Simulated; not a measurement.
# EuBeCr3, PBE: a self-consistent calculation at fixed positions

Program: an electronic-structure code (development build), plane waves with its own PAW datasets. The cell is a known structure type with other elements put in, at an estimated volume. It was generated, and needn't be a real material.

## Input

Lengths are in Å, energies in eV and positions fractional. Keys for the starting density, mixing and convergence are left out.

```yaml
crystal:
  lattice:
    - [3.800244, 0.0, 0.0]
    - [0.0, 3.800244, 0.0]
    - [0.0, 0.0, 3.800244]
  atoms:
    - { symbol: Eu, position: [0.5, 0.5, 0.5] }
    - { symbol: Be, position: [0.0, 0.0, 0.0] }
    - { symbol: Cr, position: [0.0, 0.0, 0.5] }
    - { symbol: Cr, position: [0.5, 0.0, 0.0] }
    - { symbol: Cr, position: [0.0, 0.5, 0.0] }
kpoints:
  mp_grid: { grid: [5, 5, 5], shift: [0.0, 0.0, 0.0] }
magnetization:
  spin_polarized: false
scf:
  occupations: { method: fermi_dirac }
  lower_state_search: "off"
hamiltonian:
  pseudopotentials: { kind: paw }
  xc: pbe
basis:
  ecutwfc: 420
```

## Result

- Free energy: -18980.0490 eV per cell, -3796.0098 eV per atom (its zero depends on the PAW datasets)
- Energy extrapolated to zero smearing: -18979.8722 eV per cell
- Valence electrons: 61
- k-points at the start of the run: 10
- Spin: not polarised

Electrons near each atom are the smooth valence density's integral over a sphere (radii in Å: Eu 1.40, Be 1.31, Cr 1.40). The spheres may overlap, only waves up to 11 Å⁻¹ are summed, and the values aren't ionic charges.

| Atom | Electrons |
|---|---|
| Eu 1 | 15.59 |
| Be 2 | 5.10 |
| Cr 3 | 14.27 |
| Cr 4 | 14.27 |
| Cr 5 | 14.27 |

Long-wave Fourier components of the smooth valence density, as its integral over the cell times exp(-iG·r), in electrons:

| h k l | d, Å | Re | Im |
|---|---|---|---|
| 0 0 1 | 3.800 | 0.26 | 0.00 |
| 0 1 0 | 3.800 | 0.26 | 0.00 |
| 1 0 0 | 3.800 | 0.26 | 0.00 |
| 0 1 1 | 2.687 | 0.52 | 0.00 |
| 0 1 -1 | 2.687 | 0.52 | 0.00 |
| 1 0 1 | 2.687 | 0.52 | 0.00 |
| 1 0 -1 | 2.687 | 0.52 | 0.00 |
| 1 1 0 | 2.687 | 0.52 | 0.00 |
| 1 -1 0 | 2.687 | 0.52 | 0.00 |
| 1 1 1 | 2.194 | -28.1 | 0.00 |
| 1 1 -1 | 2.194 | -28.1 | 0.00 |
| 1 -1 1 | 2.194 | -28.1 | 0.00 |
| 1 -1 -1 | 2.194 | -28.1 | 0.00 |
| 0 0 2 | 1.900 | 23.9 | 0.00 |

This state isn't known to be the ground state.
